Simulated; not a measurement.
# GeRbBr3, a composed functional: a self-consistent calculation at fixed positions

Program: an electronic-structure code (development build), plane waves with its own PAW datasets. The cell is a known structure type with other elements put in, then strained and with its atoms displaced. It was generated, and needn't be a real material.

## Input

Lengths are in Å, energies in eV and positions fractional. Keys for the starting density, mixing and convergence are left out.

```yaml
crystal:
  lattice:
    - [5.816183, 0.048618, 0.092048]
    - [0.048618, 5.689215, 0.043619]
    - [0.092048, 0.043619, 5.784818]
  atoms:
    - { symbol: Ge, position: [0.019316, 0.001627, 0.999445] }
    - { symbol: Rb, position: [0.476799, 0.48329, 0.518631] }
    - { symbol: Br, position: [0.495185, 0.996956, 0.987139] }
    - { symbol: Br, position: [0.995771, 0.48307, 0.998901] }
    - { symbol: Br, position: [0.990324, 0.994428, 0.520226] }
kpoints:
  mp_grid: { grid: [3, 3, 3], shift: [0.0, 0.5, 0.5] }
magnetization:
  spin_polarized: false
scf:
  occupations: { method: fermi_dirac, width: 0.0755 }
  lower_state_search: "off"
hamiltonian:
  pseudopotentials: { kind: paw }
  xc: { exchange: r2scan, correlation: pbesol }
basis:
  ecutwfc: 500
```

## Result

- Free energy: -15995.7531 eV per cell, -3199.1506 eV per atom (its zero depends on the PAW datasets)
- Energy extrapolated to zero smearing: -15995.7531 eV per cell
- Valence electrons: 44
- k-points at the start of the run: 14
- Spin: not polarised

Electrons near each atom are the smooth valence density's integral over a sphere (radii in Å: Ge 1.40, Rb 1.40, Br 1.40). The spheres may overlap, only waves up to 11 Å⁻¹ are summed, and the values aren't ionic charges.

| Atom | Electrons |
|---|---|
| Ge 1 | 12.28 |
| Rb 2 | 7.43 |
| Br 3 | 6.05 |
| Br 4 | 6.08 |
| Br 5 | 6.08 |

Long-wave Fourier components of the smooth valence density, as the integral over the cell of the density times exp(-iG·r), in electrons:

| h k l | d, Å | Re | Im |
|---|---|---|---|
| 1 0 0 | 5.813 | 10.9 | -2.15 |
| 0 0 1 | 5.782 | 10.9 | 2.06 |
| 0 1 0 | 5.688 | 10.9 | -1.13 |
| 1 0 1 | 4.166 | 12.1 | -1.19 |
| 1 1 0 | 4.100 | 11.9 | -0.41 |
| 0 1 1 | 4.085 | 12.1 | 0.20 |
| 1 0 -1 | 4.036 | 11.8 | -0.40 |
| 1 -1 0 | 4.032 | 12.0 | -0.57 |
| 0 1 -1 | 4.025 | 11.9 | -0.31 |
| 1 1 1 | 3.398 | -5.29 | -2.77 |
| 1 -1 1 | 3.325 | -4.97 | -0.44 |
| 1 1 -1 | 3.294 | -4.47 | -4.07 |
| 1 -1 -1 | 3.290 | -4.74 | -1.85 |
| 2 0 0 | 2.907 | 21.0 | -0.42 |

This state isn't known to be the ground state.
